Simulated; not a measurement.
# Ga15N16, r2SCAN: a self-consistent calculation at fixed positions

Program: an electronic-structure code (development build), plane waves with its own PAW datasets. The cell is a crystal's, with a point defect. It was generated, and needn't be a real material. It carries a charge of -2 e.

## Input

Lengths are in Å, energies in eV and positions fractional. Keys for the starting density, mixing and convergence are left out.

```yaml
crystal:
  lattice:
    - [-4.50181079, 4.50181079, 4.50181079]
    - [4.50181079, -4.50181079, 4.50181079]
    - [4.50181079, 4.50181079, -4.50181079]
  atoms:
    - { symbol: Ga, position: [0.0, 0.25, 0.75] }
    - { symbol: Ga, position: [0.0, 0.5, 0.5] }
    - { symbol: Ga, position: [0.0, 0.75, 0.25] }
    - { symbol: Ga, position: [0.25, 0.0, 0.75] }
    - { symbol: Ga, position: [0.25, 0.25, 0.5] }
    - { symbol: Ga, position: [0.25, 0.5, 0.25] }
    - { symbol: Ga, position: [0.25, 0.75, 0.0] }
    - { symbol: Ga, position: [0.5, 0.0, 0.5] }
    - { symbol: Ga, position: [0.5, 0.25, 0.25] }
    - { symbol: Ga, position: [0.5, 0.5, 0.0] }
    - { symbol: Ga, position: [0.5, 0.75, 0.75] }
    - { symbol: Ga, position: [0.75, 0.0, 0.25] }
    - { symbol: Ga, position: [0.75, 0.25, 0.0] }
    - { symbol: Ga, position: [0.75, 0.5, 0.75] }
    - { symbol: Ga, position: [0.75, 0.75, 0.5] }
    - { symbol: "N", position: [0.257915901, 0.257915901, 0.257915901], spin: 0.25 }
    - { symbol: "N", position: [0.25, 0.5, 0.0] }
    - { symbol: "N", position: [0.25, 0.75, 0.75] }
    - { symbol: "N", position: [0.25, 0.0, 0.5] }
    - { symbol: "N", position: [0.5, 0.25, 0.0] }
    - { symbol: "N", position: [0.5, 0.5, 0.75] }
    - { symbol: "N", position: [0.5, 0.75, 0.5] }
    - { symbol: "N", position: [0.5, 0.0, 0.25] }
    - { symbol: "N", position: [0.75, 0.25, 0.75] }
    - { symbol: "N", position: [0.75, 0.5, 0.5] }
    - { symbol: "N", position: [0.75, 0.75, 0.25] }
    - { symbol: "N", position: [0.742084099, 0.0, 0.0], spin: 0.25 }
    - { symbol: "N", position: [0.0, 0.25, 0.5] }
    - { symbol: "N", position: [0.0, 0.5, 0.25] }
    - { symbol: "N", position: [0.0, 0.742084099, 0.0], spin: 0.25 }
    - { symbol: "N", position: [0.0, 0.0, 0.742084099], spin: 0.25 }
kpoints:
  mp_grid: { grid: [3, 3, 3], shift: [0.0, 0.0, 0.0] }
magnetization:
  spin_polarized: true
scf:
  occupations: { method: fermi_dirac, width: 0.0116 }
hamiltonian:
  pseudopotentials: { kind: paw }
  xc: r2scan
basis:
  ecutwfc: 500
total_charge: -2
```

## Result

- Free energy: -63005.0713 eV per cell, -2032.4217 eV per atom (its zero depends on the PAW datasets)
- Energy extrapolated to zero smearing: -63005.0674 eV per cell
- Valence electrons: 277
- k-points at the start of the run: 4
- Spin: collinear

Electrons near each atom are the smooth valence density's integral over a sphere (radii in Å: Ga 1.40, N 1.02). The spheres may overlap, only waves up to 11 Å⁻¹ are summed, and the values aren't ionic charges. The spin moments are the program's own, from other spheres that don't overlap.

| Atom | Electrons | Spin moment, μB |
|---|---|---|
| Ga 1 | 13.05 | 0.00 |
| Ga 2 | 13.02 | 0.00 |
| Ga 3 | 13.05 | 0.00 |
| Ga 4 | 13.05 | 0.00 |
| Ga 5 | 13.05 | 0.00 |
| Ga 6 | 13.05 | 0.00 |
| Ga 7 | 13.05 | 0.00 |
| Ga 8 | 13.02 | 0.00 |
| Ga 9 | 13.05 | 0.00 |
| Ga 10 | 13.02 | 0.00 |
| Ga 11 | 13.05 | 0.00 |
| Ga 12 | 13.05 | 0.00 |
| Ga 13 | 13.05 | 0.00 |
| Ga 14 | 13.05 | 0.00 |
| Ga 15 | 13.05 | 0.00 |
| N 16 | 4.91 | 0.17 |
| N 17 | 5.06 | 0.01 |
| N 18 | 5.06 | 0.01 |
| N 19 | 5.06 | 0.01 |
| N 20 | 5.06 | 0.01 |
| N 21 | 5.06 | 0.01 |
| N 22 | 5.06 | 0.01 |
| N 23 | 5.06 | 0.01 |
| N 24 | 5.06 | 0.01 |
| N 25 | 5.06 | 0.01 |
| N 26 | 5.06 | 0.01 |
| N 27 | 4.91 | 0.17 |
| N 28 | 5.06 | 0.01 |
| N 29 | 5.06 | 0.01 |
| N 30 | 4.91 | 0.17 |
| N 31 | 4.91 | 0.17 |

Long-wave Fourier components of the smooth valence density, as the integral over the cell of the density times exp(-iG·r), in electrons:

| h k l | d, Å | Re | Im |
|---|---|---|---|
| 0 0 1 | 6.367 | -11.9 | 0.00 |
| 0 1 0 | 6.367 | -11.9 | 0.00 |
| 0 1 -1 | 6.367 | -11.9 | 0.00 |
| 1 0 0 | 6.367 | -11.9 | 0.00 |
| 1 0 -1 | 6.367 | -11.9 | 0.00 |
| 1 -1 0 | 6.367 | -11.9 | 0.00 |
| 1 1 -1 | 4.502 | -11.5 | 0.00 |
| 1 -1 1 | 4.502 | -11.5 | 0.00 |
| 1 -1 -1 | 4.502 | -11.5 | 0.00 |
| 0 1 1 | 3.676 | -10.2 | 0.49 |
| 0 1 -2 | 3.676 | -10.2 | 0.49 |
| 0 2 -1 | 3.676 | -10.2 | -0.49 |
| 1 0 1 | 3.676 | -10.2 | 0.49 |
| 1 0 -2 | 3.676 | -10.2 | 0.49 |

This state isn't known to be the ground state.
